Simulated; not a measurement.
# La2F2S2, r2SCAN: a self-consistent calculation at fixed positions

Program: an electronic-structure code (development build), plane waves with its own PAW datasets. The cell is a crystal's, with a point defect. It was generated, and needn't be a real material.

## Input

Lengths are in Å, energies in eV and positions fractional. Keys for the starting density, mixing and convergence are left out.

```yaml
crystal:
  lattice:
    - [4.06852, 0.024482, -0.010676]
    - [0.024482, 4.017693, -0.054073]
    - [-0.018492, -0.093658, 6.917445]
  atoms:
    - { symbol: La, position: [0.237061, 0.217353, 0.231879] }
    - { symbol: La, position: [0.736409, 0.755595, 0.802157] }
    - { symbol: F, position: [0.220683, 0.252566, 0.656038] }
    - { symbol: S, position: [0.738405, 0.773207, 0.346787] }
    - { symbol: S, position: [0.767593, 0.278555, 0.006969] }
    - { symbol: F, position: [0.238702, 0.737723, 0.991549] }
kpoints:
  mp_grid: { grid: [5, 5, 3], shift: [0.5, 0.0, 0.5] }
magnetization:
  spin_polarized: false
scf:
  occupations: { method: methfessel_paxton, width: 0.015 }
  lower_state_search: "off"
hamiltonian:
  pseudopotentials: { kind: paw }
  xc: r2scan
basis:
  ecutwfc: 500
```

## Result

- Free energy: -15971.4966 eV per cell, -2661.9161 eV per atom (its zero depends on the PAW datasets)
- Energy extrapolated to zero smearing: -15971.4966 eV per cell
- Valence electrons: 48
- k-points at the start of the run: 38
- Spin: not polarised

Electrons near each atom are the smooth valence density's integral over a sphere (radii in Å: La 1.40, F 0.96, S 1.32). The spheres may overlap, only waves up to 11 Å⁻¹ are summed, and the values aren't ionic charges.

| Atom | Electrons |
|---|---|
| La 1 | 8.30 |
| La 2 | 8.34 |
| F 3 | 6.67 |
| S 4 | 5.44 |
| S 5 | 5.96 |
| F 6 | 6.78 |

Long-wave Fourier components of the smooth valence density, as the integral over the cell of the density times exp(-iG·r), in electrons:

| h k l | d, Å | Re | Im |
|---|---|---|---|
| 0 0 1 | 6.915 | 8.95 | 0.96 |
| 1 0 0 | 4.068 | 1.71 | -4.23 |
| 0 1 0 | 4.016 | 0.76 | -0.06 |
| 0 1 -1 | 3.514 | 1.27 | 6.24 |
| 1 0 -1 | 3.514 | 1.95 | -0.36 |
| 1 0 1 | 3.499 | -1.43 | 0.24 |
| 0 0 2 | 3.458 | -2.91 | -0.01 |
| 0 1 1 | 3.433 | -3.33 | 3.57 |
| 1 1 0 | 2.876 | -7.41 | -1.88 |
| 1 -1 0 | 2.841 | 7.10 | 1.50 |
| 1 1 -1 | 2.677 | 9.87 | 2.66 |
| 0 1 -2 | 2.656 | 8.54 | 4.45 |
| 1 -1 1 | 2.643 | -11.1 | 1.37 |
| 1 0 -2 | 2.641 | 8.85 | 0.10 |

This state isn't known to be the ground state.
